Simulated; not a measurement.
# K2NaF6Mo, PBE +U: a self-consistent calculation at fixed positions

Program: an electronic-structure code (development build), plane waves with its own PAW datasets. The cell is strained, with displaced atoms. It was generated, and needn't be a real material.

## Input

Lengths are in Å, energies in eV and positions fractional. Keys for the starting density, mixing and convergence are left out.

```yaml
crystal:
  lattice:
    - [0.114389, 4.276268, 4.024285]
    - [4.323544, -0.000573, 4.139247]
    - [4.449047, 4.516734, -0.126077]
  atoms:
    - { symbol: K, position: [0.256615, 0.273073, 0.244608] }
    - { symbol: K, position: [0.736314, 0.753185, 0.762932] }
    - { symbol: Na, position: [0.497906, 0.49636, 0.499318] }
    - { symbol: F, position: [0.756704, 0.243456, 0.234447] }
    - { symbol: F, position: [0.238095, 0.772637, 0.234259] }
    - { symbol: F, position: [0.228489, 0.753559, 0.759327] }
    - { symbol: F, position: [0.765603, 0.250359, 0.751689] }
    - { symbol: F, position: [0.210243, 0.231384, 0.778462] }
    - { symbol: F, position: [0.780313, 0.745118, 0.232036] }
    - { symbol: Mo, position: [0.986278, 0.009717, 0.993608] }
kpoints:
  mp_grid: { grid: [4, 4, 4], shift: [0.0, 0.5, 0.0] }
magnetization:
  spin_polarized: true
scf:
  occupations: { method: fermi_dirac }
hamiltonian:
  pseudopotentials: { kind: paw }
  xc: pbe
  hubbard:
    projectors: all-electron-ortho-atomic
    sites:
      - { species: Mo, l: d, u_eff: 0.61 }
      - { species: F, l: p, u_eff: 0.0 }
    v: [{ species: [Mo, F], l: [d, p], v: 1.1, r_cut: 2.215 }]
basis:
  ecutwfc: 420
```

## Result

- Free energy: -14377.8690 eV per cell, -1437.7869 eV per atom (its zero depends on the PAW datasets)
- Energy extrapolated to zero smearing: -14377.8690 eV per cell
- Valence electrons: 83
- k-points at the start of the run: 32
- Spin: collinear
- Total spin moment of the cell: about 3.0 μB

Electrons near each atom are the smooth valence density's integral over a sphere (radii in Å: K 1.40, Na 1.40, F 0.96, Mo 1.40). The spheres may overlap, only waves up to 11 Å⁻¹ are summed, and the values aren't ionic charges. The spin moments are the program's own, from other spheres that don't overlap.

| Atom | Electrons | Spin moment, μB |
|---|---|---|
| K 1 | 7.80 | 0.00 |
| K 2 | 7.80 | 0.00 |
| Na 3 | 8.48 | 0.00 |
| F 4 | 6.72 | 0.05 |
| F 5 | 6.69 | 0.03 |
| F 6 | 6.70 | 0.04 |
| F 7 | 6.72 | 0.05 |
| F 8 | 6.80 | 0.09 |
| F 9 | 6.75 | 0.07 |
| Mo 10 | 13.14 | 1.33 |

Long-wave Fourier components of the smooth valence density, as the integral over the cell of the density times exp(-iG·r), in electrons:

| h k l | d, Å | Re | Im |
|---|---|---|---|
| 0 0 1 | 5.134 | 7.59 | 0.32 |
| 0 1 0 | 4.947 | 4.01 | -0.70 |
| 1 1 1 | 4.935 | 6.64 | 0.44 |
| 1 0 0 | 4.771 | 7.07 | 0.91 |
| 1 0 1 | 4.386 | 17.3 | 1.83 |
| 0 1 1 | 4.324 | 17.3 | 1.16 |
| 1 1 0 | 4.140 | 17.7 | -0.32 |
| 1 1 2 | 3.167 | 14.2 | -0.68 |
| 0 1 -1 | 3.099 | 14.1 | -1.28 |
| 1 -1 0 | 2.998 | 13.3 | 0.57 |
| 1 0 -1 | 2.991 | 14.1 | -0.68 |
| 1 2 1 | 2.990 | 13.4 | -4.94 |
| 2 1 1 | 2.929 | 13.6 | 1.75 |
| 1 0 2 | 2.713 | -0.56 | 0.92 |

This state isn't known to be the ground state.
